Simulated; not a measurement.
# Sn2H6, PBE: a self-consistent calculation at fixed positions

Program: an electronic-structure code (development build), plane waves with its own PAW datasets. The cell is a known structure type with other elements put in, then strained and with its atoms displaced. It was generated, and needn't be a real material.

## Input

Lengths are in Å, energies in eV and positions fractional. Keys for the starting density, mixing and convergence are left out.

```yaml
crystal:
  lattice:
    - [4.371643, 0.000967, 2.6e-05]
    - [0.000967, 4.372478, -0.002811]
    - [2.6e-05, -0.002811, 4.372492]
  atoms:
    - { symbol: Sn, position: [0.992013, 0.01658, 0.996558] }
    - { symbol: Sn, position: [0.493862, 0.494173, 0.503423] }
    - { symbol: H, position: [0.250143, 0.002191, 0.492835] }
    - { symbol: H, position: [0.49654, 0.745392, 0.991871] }
    - { symbol: H, position: [0.741762, 0.980699, 0.499471] }
    - { symbol: H, position: [0.494572, 0.255616, 0.987709] }
    - { symbol: H, position: [0.001842, 0.509457, 0.731486] }
    - { symbol: H, position: [0.990317, 0.497309, 0.249165] }
kpoints:
  mp_grid: { grid: [4, 4, 4], shift: [0.0, 0.0, 0.0] }
magnetization:
  spin_polarized: false
scf:
  occupations: { method: fermi_dirac }
  lower_state_search: "off"
hamiltonian:
  pseudopotentials: { kind: paw }
  xc: pbe
basis:
  ecutwfc: 420
```

## Result

- Free energy: -12137.9295 eV per cell, -1517.2412 eV per atom (its zero depends on the PAW datasets)
- Energy extrapolated to zero smearing: -12137.8970 eV per cell
- Valence electrons: 34
- k-points at the start of the run: 36
- Spin: not polarised

Electrons near each atom are the smooth valence density's integral over a sphere (radii in Å: Sn 1.40, H 0.66). The spheres may overlap, only waves up to 11 Å⁻¹ are summed, and the values aren't ionic charges.

| Atom | Electrons |
|---|---|
| Sn 1 | 11.93 |
| Sn 2 | 11.94 |
| H 3 | 0.55 |
| H 4 | 0.55 |
| H 5 | 0.55 |
| H 6 | 0.56 |
| H 7 | 0.56 |
| H 8 | 0.55 |

Long-wave Fourier components of the smooth valence density, as its integral over the cell times exp(-iG·r), in electrons:

| h k l | d, Å | Re | Im |
|---|---|---|---|
| 0 0 1 | 4.372 | -0.09 | 0.51 |
| 0 1 0 | 4.372 | -0.11 | -1.34 |
| 1 0 0 | 4.372 | -0.05 | 0.11 |
| 0 1 -1 | 3.094 | 15.1 | -0.60 |
| 1 1 0 | 3.092 | 15.0 | 0.15 |
| 1 0 1 | 3.091 | 15.1 | 0.60 |
| 1 0 -1 | 3.091 | 15.1 | 0.79 |
| 1 -1 0 | 3.091 | 15.1 | 1.23 |
| 0 1 1 | 3.090 | 15.1 | -0.66 |
| 1 1 -1 | 2.526 | 0.34 | -1.18 |
| 1 -1 1 | 2.525 | -0.07 | 1.35 |
| 1 1 1 | 2.524 | 0.07 | -0.59 |
| 1 -1 -1 | 2.523 | 0.00 | 0.75 |
| 0 0 2 | 2.186 | 12.7 | 0.06 |

This state isn't known to be the ground state.
